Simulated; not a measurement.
# Ge2Co2Tm, PBE +U: a self-consistent calculation at fixed positions

Program: an electronic-structure code (development build), plane waves with its own PAW datasets. The cell is a known structure type with other elements put in, at an estimated volume. It was generated, and needn't be a real material.

## Input

Lengths are in Å, energies in eV and positions fractional. Keys for the starting density, mixing and convergence are left out.

```yaml
crystal:
  lattice:
    - [0.0, 3.86712883, 0.0]
    - [3.86712883, 0.0, 0.0]
    - [1.93356442, 1.93356442, -5.10584099]
  atoms:
    - { symbol: Ge, position: [0.38, 0.38, 0.24] }
    - { symbol: Ge, position: [0.62, 0.62, 0.76] }
    - { symbol: Co, position: [0.75, 0.25, 0.5], spin: 3.0 }
    - { symbol: Co, position: [0.25, 0.75, 0.5], spin: -3.0 }
    - { symbol: Tm, position: [0.0, 0.0, 0.0], spin: 2.0 }
kpoints:
  mp_grid: { grid: [5, 5, 4], shift: [0.0, 0.0, 0.5] }
magnetization:
  spin_polarized: true
scf:
  occupations: { method: gaussian, width: 0.1674 }
hamiltonian:
  pseudopotentials: { kind: paw }
  xc: pbe
  hubbard:
    projectors: all-electron-ortho-atomic
    sites:
      - { species: Co, l: d, u: 4.65, j: 0.44 }
      - { species: Tm, l: f, u: 4.11, j: 0.69 }
basis:
  ecutwfc: 420
```

## Result

- Free energy: -31750.8017 eV per cell, -6350.1603 eV per atom (its zero depends on the PAW datasets)
- Energy extrapolated to zero smearing: -31750.7786 eV per cell
- Valence electrons: 85
- k-points at the start of the run: 50 (the crystal's symmetry wasn't imposed)
- Spin: collinear
- Total spin moment of the cell: about 1.7 μB

Electrons near each atom are the smooth valence density's integral over a sphere (radii in Å: Ge 1.40, Co 1.39, Tm 1.40). The spheres may overlap, only waves up to 11 Å⁻¹ are summed, and the values aren't ionic charges. The spin moments are the program's own, from other spheres that don't overlap.

| Atom | Electrons | Spin moment, μB |
|---|---|---|
| Ge 1 | 13.48 | 0.00 |
| Ge 2 | 13.48 | 0.00 |
| Co 3 | 16.90 | 1.68 |
| Co 4 | 16.90 | -1.68 |
| Tm 5 | 20.88 | 1.68 |

Long-wave Fourier components of the smooth valence density, as its integral over the cell times exp(-iG·r), in electrons:

| h k l | d, Å | Re | Im |
|---|---|---|---|
| 0 0 1 | 5.106 | -9.17 | 0.00 |
| 0 1 1 | 3.616 | 1.73 | 0.00 |
| 1 0 1 | 3.616 | 1.73 | 0.00 |
| 0 1 0 | 3.616 | 1.73 | 0.00 |
| 1 0 0 | 3.616 | 1.73 | 0.00 |
| 1 1 1 | 2.735 | 9.12 | 0.00 |
| 1 -1 0 | 2.735 | 9.12 | 0.00 |
| 0 1 2 | 2.555 | 25.3 | 0.00 |
| 1 0 2 | 2.555 | 25.3 | 0.00 |
| 0 1 -1 | 2.555 | 25.3 | 0.00 |
| 1 0 -1 | 2.555 | 25.3 | 0.00 |
| 0 0 2 | 2.553 | 19.6 | 0.00 |
| 1 1 2 | 2.410 | 36.7 | 0.00 |
| 1 -1 1 | 2.410 | 36.7 | 0.00 |

This state isn't known to be the ground state. An open f shell has many self-consistent states, and a run often ends in a higher one.
